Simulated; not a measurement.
# O5Li5Bi, a composed functional: a self-consistent calculation at fixed positions

Program: an electronic-structure code (development build), plane waves with its own PAW datasets. The cell is a known structure type with other elements put in, at an estimated volume, with no exact symmetry. It was generated, and needn't be a real material.

## Input

Lengths are in Å, energies in eV and positions fractional. Keys for the starting density, mixing and convergence are left out.

```yaml
crystal:
  lattice:
    - [0.00513835, 4.06728072, -0.04286558]
    - [4.72497856, -2.02746964, 0.02028344]
    - [1.88219601, 0.06033137, -5.48322369]
  atoms:
    - { symbol: O, position: [0.506348, 0.987389, 0.928423] }
    - { symbol: O, position: [0.796828, 0.673533, 0.27295] }
    - { symbol: Li, position: [0.271057, 0.552486, 0.343299] }
    - { symbol: Bi, position: [0.013084, 0.999147, 0.983053] }
    - { symbol: Li, position: [0.718618, 0.413039, 0.673789] }
    - { symbol: O, position: [0.17706, 0.337711, 0.635466] }
    - { symbol: Li, position: [0.994739, 0.940538, 0.44144] }
    - { symbol: Li, position: [0.661507, 0.289939, 0.178767] }
    - { symbol: O, position: [0.863128, 0.69202, 0.810398] }
    - { symbol: O, position: [0.109268, 0.258864, 0.147591] }
    - { symbol: Li, position: [0.29552, 0.598195, 0.83067] }
kpoints:
  mp_grid: { grid: [5, 4, 4], shift: [0.5, 0.0, 0.5] }
magnetization:
  spin_polarized: false
scf:
  occupations: { method: fermi_dirac }
  lower_state_search: "off"
hamiltonian:
  pseudopotentials: { kind: paw }
  xc:
    exchange: { pbe: { weight: 1.0, kappa: 0.998, mu: 0.1201 } }
    correlation: { pbe: { weight: 1.0, beta: 0.0716 } }
basis:
  ecutwfc: 420
```

## Result

- Free energy: -16029.3057 eV per cell, -1457.2096 eV per atom (its zero depends on the PAW datasets)
- Energy extrapolated to zero smearing: -16029.3057 eV per cell
- Valence electrons: 60
- k-points at the start of the run: 40
- Spin: not polarised

Electrons near each atom are the smooth valence density's integral over a sphere (radii in Å: O 0.95, Li 1.40, Bi 1.40). The spheres may overlap, only waves up to 11 Å⁻¹ are summed, and the values aren't ionic charges.

| Atom | Electrons |
|---|---|
| O 1 | 5.76 |
| O 2 | 5.81 |
| Li 3 | 4.12 |
| Bi 4 | 14.14 |
| Li 5 | 3.97 |
| O 6 | 5.71 |
| Li 7 | 3.76 |
| Li 8 | 3.31 |
| O 9 | 5.74 |
| O 10 | 5.91 |
| Li 11 | 3.80 |

Long-wave Fourier components of the smooth valence density, as the integral over the cell of the density times exp(-iG·r), in electrons:

| h k l | d, Å | Re | Im |
|---|---|---|---|
| 0 0 1 | 5.482 | 15.3 | 2.46 |
| 0 1 0 | 4.471 | 3.85 | -0.14 |
| 0 1 1 | 4.196 | 13.3 | 0.97 |
| 1 -1 0 | 3.708 | 15.0 | 0.05 |
| 1 0 0 | 3.696 | 15.1 | 0.21 |
| 1 0 1 | 3.309 | 5.44 | -0.34 |
| 1 -1 -1 | 3.251 | 1.60 | 2.14 |
| 0 1 -1 | 3.018 | 14.0 | 0.14 |
| 1 -1 1 | 2.919 | 2.31 | -3.90 |
| 1 0 -1 | 2.867 | 1.16 | 2.45 |
| 0 1 2 | 2.772 | 0.91 | 2.19 |
| 0 0 2 | 2.741 | -1.97 | 2.02 |
| 1 1 1 | 2.459 | -0.50 | -4.12 |
| 1 -2 -1 | 2.442 | 3.10 | 3.23 |

This state isn't known to be the ground state.
